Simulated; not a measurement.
# CrTl2Cl6, PBEsol +U: a self-consistent calculation at fixed positions

Program: an electronic-structure code (development build), plane waves with its own PAW datasets. The cell is a known structure type with other elements put in, at an estimated volume. It was generated, and needn't be a real material.

## Input

Lengths are in Å, energies in eV and positions fractional. Keys for the starting density, mixing and convergence are left out.

```yaml
crystal:
  lattice:
    - [0.0, 4.70622778, 4.70622778]
    - [4.70622778, 0.0, 4.70622778]
    - [4.70622778, 4.70622778, 0.0]
  symmetry: { detect: false, time_reversal: true }
  atoms:
    - { symbol: Cr, position: [0.5, 0.5, 0.5], spin: 3.0 }
    - { symbol: Tl, position: [0.75, 0.75, 0.75] }
    - { symbol: Tl, position: [0.25, 0.25, 0.25] }
    - { symbol: Cl, position: [0.25833, 0.74167, 0.74167] }
    - { symbol: Cl, position: [0.74167, 0.25833, 0.74167] }
    - { symbol: Cl, position: [0.74167, 0.25833, 0.25833] }
    - { symbol: Cl, position: [0.25833, 0.74167, 0.25833] }
    - { symbol: Cl, position: [0.74167, 0.74167, 0.25833] }
    - { symbol: Cl, position: [0.25833, 0.25833, 0.74167] }
kpoints:
  mp_grid: { grid: [4, 4, 4], shift: [0.0, 0.0, 0.0] }
magnetization:
  spin_polarized: true
scf:
  occupations: { method: fermi_dirac }
  lower_state_search: "off"
hamiltonian:
  pseudopotentials: { kind: paw }
  xc: pbesol
  hubbard:
    projectors: all-electron-ortho-atomic
    sites: [{ l: d, u_eff: 5.71, site: 0 }]
    double_counting: amf
basis:
  ecutwfc: 420
```

## Result

- Free energy: -32315.8032 eV per cell, -3590.6448 eV per atom (its zero depends on the PAW datasets)
- Energy extrapolated to zero smearing: -32315.7014 eV per cell
- Valence electrons: 82
- k-points at the start of the run: 36
- Spin: collinear
- Total spin moment of the cell: about 0.8 μB

Electrons near each atom are the smooth valence density's integral over a sphere (radii in Å: Cr 1.40, Tl 1.40, Cl 1.28). The spheres may overlap, only waves up to 11 Å⁻¹ are summed, and the values aren't ionic charges. The spin moments are the program's own, from other spheres that don't overlap.

| Atom | Electrons | Spin moment, μB |
|---|---|---|
| Cr 1 | 13.74 | 0.65 |
| Tl 2 | 11.06 | -0.02 |
| Tl 3 | 11.06 | -0.02 |
| Cl 4 | 6.20 | 0.01 |
| Cl 5 | 6.20 | 0.01 |
| Cl 6 | 6.20 | 0.01 |
| Cl 7 | 6.20 | 0.01 |
| Cl 8 | 6.20 | 0.01 |
| Cl 9 | 6.20 | 0.01 |

Eigenvalues of the Hubbard occupation matrices (spin up; spin down):

- Cr 1 3d: 0.08 0.33 0.33 0.96 0.96; 0.10 0.10 0.39 0.39 0.98

Long-wave Fourier components of the smooth valence density, as its integral over the cell times exp(-iG·r), in electrons:

| h k l | d, Å | Re | Im |
|---|---|---|---|
| 0 0 1 | 5.434 | -13.8 | 0.00 |
| 0 1 0 | 5.434 | -13.8 | 0.00 |
| 1 0 0 | 5.434 | -13.8 | 0.00 |
| 1 1 1 | 5.434 | -13.8 | 0.00 |
| 0 1 1 | 4.706 | 2.79 | 0.00 |
| 1 0 1 | 4.706 | 2.80 | 0.00 |
| 1 1 0 | 4.706 | 2.79 | 0.00 |
| 1 2 1 | 3.328 | 17.1 | 0.00 |
| 2 1 1 | 3.328 | 17.1 | 0.00 |
| 0 1 -1 | 3.328 | 17.1 | 0.00 |
| 1 0 -1 | 3.328 | 17.1 | 0.00 |
| 1 1 2 | 3.328 | 17.1 | 0.00 |
| 1 -1 0 | 3.328 | 17.1 | 0.00 |
| 0 1 2 | 2.838 | -8.59 | 0.00 |

This state isn't known to be the ground state.
